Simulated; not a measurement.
# Cs2Cr2Cl6, PBEsol +U: a self-consistent calculation at fixed positions

Program: an electronic-structure code (development build), plane waves with its own PAW datasets. The cell matches entry 1524914 of the Crystallography Open Database, at 1.046 times its volume per atom.

## Input

Lengths are in Å, energies in eV and positions fractional. Keys for the starting density, mixing and convergence are left out.

```yaml
crystal:
  lattice:
    - [3.682999, 6.379142, 0.0]
    - [-3.682999, 6.379142, 0.0]
    - [0.0, 0.0, 6.318354]
  atoms:
    - { symbol: Cs, position: [0.3333, 0.3334, 0.75] }
    - { symbol: Cs, position: [0.6666, 0.6667, 0.25] }
    - { symbol: Cr, position: [0.0, 0.0, 0.0014], spin: 3.0 }
    - { symbol: Cr, position: [0.0, 0.0, 0.5014], spin: -3.0 }
    - { symbol: Cl, position: [0.1572, 0.6856, 0.2772] }
    - { symbol: Cl, position: [0.3144, 0.8428, 0.7772] }
    - { symbol: Cl, position: [0.1572, 0.1572, 0.2772] }
    - { symbol: Cl, position: [0.8428, 0.3144, 0.7772] }
    - { symbol: Cl, position: [0.6856, 0.1572, 0.2772] }
    - { symbol: Cl, position: [0.8428, 0.8428, 0.7772] }
kpoints:
  mp_grid: { grid: [3, 3, 3], shift: [0.0, 0.0, 0.0] }
magnetization:
  spin_polarized: true
scf:
  occupations: { method: fermi_dirac }
hamiltonian:
  pseudopotentials: { kind: paw }
  xc: pbesol
  hubbard:
    projectors: all-electron-ortho-atomic
    sites:
      - { species: Cr, l: d, u_eff: 4.89 }
      - { species: Cl, l: p, u_eff: 0.0 }
    v: [{ species: [Cr, Cl], l: [d, p], v: 0.91, r_cut: 2.947 }]
basis:
  ecutwfc: 420
```

## Result

- Free energy: -24245.7450 eV per cell, -2424.5745 eV per atom (its zero depends on the PAW datasets)
- Energy extrapolated to zero smearing: -24245.7450 eV per cell
- Valence electrons: 88
- k-points at the start of the run: 14
- Spin: collinear
- Total spin moment of the cell: about 0.0 μB

Electrons near each atom are the smooth valence density's integral over a sphere (radii in Å: Cs 1.40, Cr 1.40, Cl 1.28). The spheres may overlap, only waves up to 11 Å⁻¹ are summed, and the values aren't ionic charges. The spin moments are the program's own, from other spheres that don't overlap.

| Atom | Electrons | Spin moment, μB |
|---|---|---|
| Cs 1 | 6.67 | 0.00 |
| Cs 2 | 6.67 | 0.00 |
| Cr 3 | 12.92 | 3.46 |
| Cr 4 | 12.92 | -3.46 |
| Cl 5 | 6.21 | 0.04 |
| Cl 6 | 6.22 | 0.00 |
| Cl 7 | 6.22 | -0.04 |
| Cl 8 | 6.22 | 0.04 |
| Cl 9 | 6.22 | 0.00 |
| Cl 10 | 6.21 | -0.04 |

Long-wave Fourier components of the smooth valence density, as its integral over the cell times exp(-iG·r), in electrons:

| h k l | d, Å | Re | Im |
|---|---|---|---|
| 1 1 0 | 6.379 | 26.8 | 0.00 |
| 0 1 0 | 6.379 | 26.8 | 0.00 |
| 1 0 0 | 6.379 | 26.7 | 0.00 |
| 1 1 1 | 4.489 | -1.42 | -1.34 |
| 1 1 -1 | 4.489 | 1.40 | -1.36 |
| 0 1 1 | 4.489 | 1.42 | 1.33 |
| 0 1 -1 | 4.489 | -1.39 | 1.36 |
| 1 0 1 | 4.489 | 1.45 | 1.35 |
| 1 0 -1 | 4.489 | -1.45 | 1.34 |
| 1 2 0 | 3.683 | 20.5 | 0.02 |
| 2 1 0 | 3.683 | 20.5 | 0.02 |
| 1 -1 0 | 3.683 | 20.5 | -0.01 |
| 2 2 0 | 3.190 | 4.69 | 0.01 |
| 0 2 0 | 3.190 | 4.70 | 0.01 |

This state isn't known to be the ground state.
